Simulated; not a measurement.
# Pb2Ti2O6, r2SCAN +U: a self-consistent calculation at fixed positions

Program: an electronic-structure code (development build), plane waves with its own PAW datasets. The cell matches entry 2107524 of the Crystallography Open Database, at 1.047 times its volume per atom.

## Input

Lengths are in Å, energies in eV and positions fractional. Keys for the starting density, mixing and convergence are left out.

```yaml
crystal:
  lattice:
    - [3.98161367, 0.0, 4.16581318]
    - [0.0, 3.98161367, 0.0]
    - [3.98161367, 0.0, -4.16581318]
  atoms:
    - { symbol: Pb, position: [0.0, 0.0, 0.0] }
    - { symbol: Pb, position: [0.5, 0.0, 0.5] }
    - { symbol: Ti, position: [0.01625, 0.5, 0.48375], spin: 1.0 }
    - { symbol: Ti, position: [0.51625, 0.5, 0.98375], spin: -1.0 }
    - { symbol: O, position: [0.298, 0.5, 0.202] }
    - { symbol: O, position: [0.798, 0.5, 0.702] }
    - { symbol: O, position: [0.048, 0.0, 0.452] }
    - { symbol: O, position: [0.548, 0.0, 0.952] }
    - { symbol: O, position: [0.298, 0.5, 0.702] }
    - { symbol: O, position: [0.798, 0.5, 0.202] }
kpoints:
  mp_grid: { grid: [3, 5, 3], shift: [0.0, 0.0, 0.0] }
magnetization:
  spin_polarized: true
scf:
  occupations: { method: fermi_dirac }
hamiltonian:
  pseudopotentials: { kind: paw }
  xc: r2scan
  hubbard:
    projectors: all-electron-ortho-atomic
    sites: [{ species: Ti, l: d, u_eff: 5.76 }]
total_charge: 1
basis:
  ecutwfc: 500
```

## Result

- Free energy: -32271.3041 eV per cell, -3227.1304 eV per atom (its zero depends on the PAW datasets)
- Energy extrapolated to zero smearing: -32271.2264 eV per cell
- Valence electrons: 87
- k-points at the start of the run: 12
- Spin: collinear
- Total spin moment of the cell: about 0.6 μB

Electrons near each atom are the smooth valence density's integral over a sphere (radii in Å: Pb 1.40, Ti 1.40, O 0.95). The spheres may overlap, only waves up to 11 Å⁻¹ are summed, and the values aren't ionic charges. The spin moments are the program's own, from other spheres that don't overlap.

| Atom | Electrons | Spin moment, μB |
|---|---|---|
| Pb 1 | 11.67 | 0.02 |
| Pb 2 | 11.67 | 0.02 |
| Ti 3 | 11.45 | -0.02 |
| Ti 4 | 11.45 | -0.02 |
| O 5 | 5.67 | 0.08 |
| O 6 | 5.67 | 0.08 |
| O 7 | 5.68 | 0.11 |
| O 8 | 5.68 | 0.11 |
| O 9 | 5.68 | 0.11 |
| O 10 | 5.68 | 0.11 |

Long-wave Fourier components of the smooth valence density, as its integral over the cell times exp(-iG·r), in electrons:

| h k l | d, Å | Re | Im |
|---|---|---|---|
| 1 0 -1 | 4.166 | -6.27 | 9.33 |
| 0 1 0 | 3.982 | -8.42 | 0.00 |
| 1 0 1 | 3.982 | -8.43 | 0.00 |
| 0 0 2 | 2.878 | 20.3 | -2.25 |
| 1 1 -1 | 2.878 | 20.3 | 2.25 |
| 1 -1 -1 | 2.878 | 20.3 | 2.25 |
| 2 0 0 | 2.878 | 20.3 | 2.25 |
| 1 1 1 | 2.815 | 18.5 | 0.00 |
| 1 -1 1 | 2.815 | 18.5 | 0.00 |
| 0 1 2 | 2.333 | 18.1 | 10.3 |
| 0 1 -2 | 2.333 | 18.1 | -10.3 |
| 2 1 0 | 2.333 | 18.1 | -10.3 |
| 2 -1 0 | 2.333 | 18.1 | -10.3 |
| 2 0 -2 | 2.083 | 25.1 | -22.0 |

This state isn't known to be the ground state.
